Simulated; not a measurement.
# Gd2Se2S, a composed functional: a self-consistent calculation at fixed positions

Program: an electronic-structure code (development build), plane waves with its own PAW datasets. The cell is a crystal's, with a point defect. It was generated, and needn't be a real material.

## Input

Lengths are in Å, energies in eV and positions fractional. Keys for the starting density, mixing and convergence are left out.

```yaml
crystal:
  lattice:
    - [-6.120333, 3.092454, 3.066694]
    - [3.051702, -0.004155, 3.05392]
    - [3.057185, 3.096128, -0.009637]
  atoms:
    - { symbol: Gd, position: [0.983775, 0.003732, 0.062961] }
    - { symbol: Gd, position: [0.480836, 0.462394, 0.497278] }
    - { symbol: Se, position: [0.24577, 0.679018, 0.85279] }
    - { symbol: Se, position: [0.763282, 0.213422, 0.29335] }
    - { symbol: S, position: [0.350774, 0.216908, 0.096383] }
kpoints:
  mp_grid: { grid: [3, 5, 5], shift: [0.0, 0.0, 0.5] }
magnetization:
  spin_polarized: false
scf:
  occupations: { method: fermi_dirac, width: 0.0312 }
  lower_state_search: "off"
hamiltonian:
  pseudopotentials: { kind: paw }
  xc: { exchange: { slater: 0.54, pbe: 0.46 }, correlation: pbe }
basis:
  ecutwfc: 420
```

## Result

- Free energy: -30033.9500 eV per cell, -6006.7900 eV per atom (its zero depends on the PAW datasets)
- Energy extrapolated to zero smearing: -30033.8016 eV per cell
- Valence electrons: 74
- k-points at the start of the run: 38
- Spin: not polarised

Electrons near each atom are the smooth valence density's integral over a sphere (radii in Å: Gd 1.40, Se 1.40, S 1.32). The spheres may overlap, only waves up to 11 Å⁻¹ are summed, and the values aren't ionic charges.

| Atom | Electrons |
|---|---|
| Gd 1 | 15.93 |
| Gd 2 | 16.14 |
| Se 3 | 15.47 |
| Se 4 | 15.05 |
| S 5 | 5.99 |

Long-wave Fourier components of the smooth valence density, as its integral over the cell times exp(-iG·r), in electrons:

| h k l | d, Å | Re | Im |
|---|---|---|---|
| 1 0 0 | 7.095 | -1.42 | -4.48 |
| 0 0 1 | 3.730 | 6.00 | -9.15 |
| 0 1 0 | 3.693 | -1.43 | -7.62 |
| 1 -1 -1 | 3.687 | -1.43 | 6.59 |
| 1 0 -1 | 3.553 | 1.23 | -6.11 |
| 2 0 0 | 3.547 | -1.42 | 9.88 |
| 1 -1 0 | 3.545 | 3.66 | 6.20 |
| 0 1 1 | 3.538 | -2.55 | -2.00 |
| 1 0 1 | 3.096 | 37.9 | -12.9 |
| 1 1 0 | 3.059 | 39.0 | 12.3 |
| 2 -1 -1 | 3.057 | 38.9 | 5.68 |
| 2 -1 0 | 2.822 | -2.78 | 2.01 |
| 1 1 1 | 2.818 | -0.48 | -5.01 |
| 2 0 -1 | 2.814 | -8.96 | 2.35 |

This state isn't known to be the ground state.
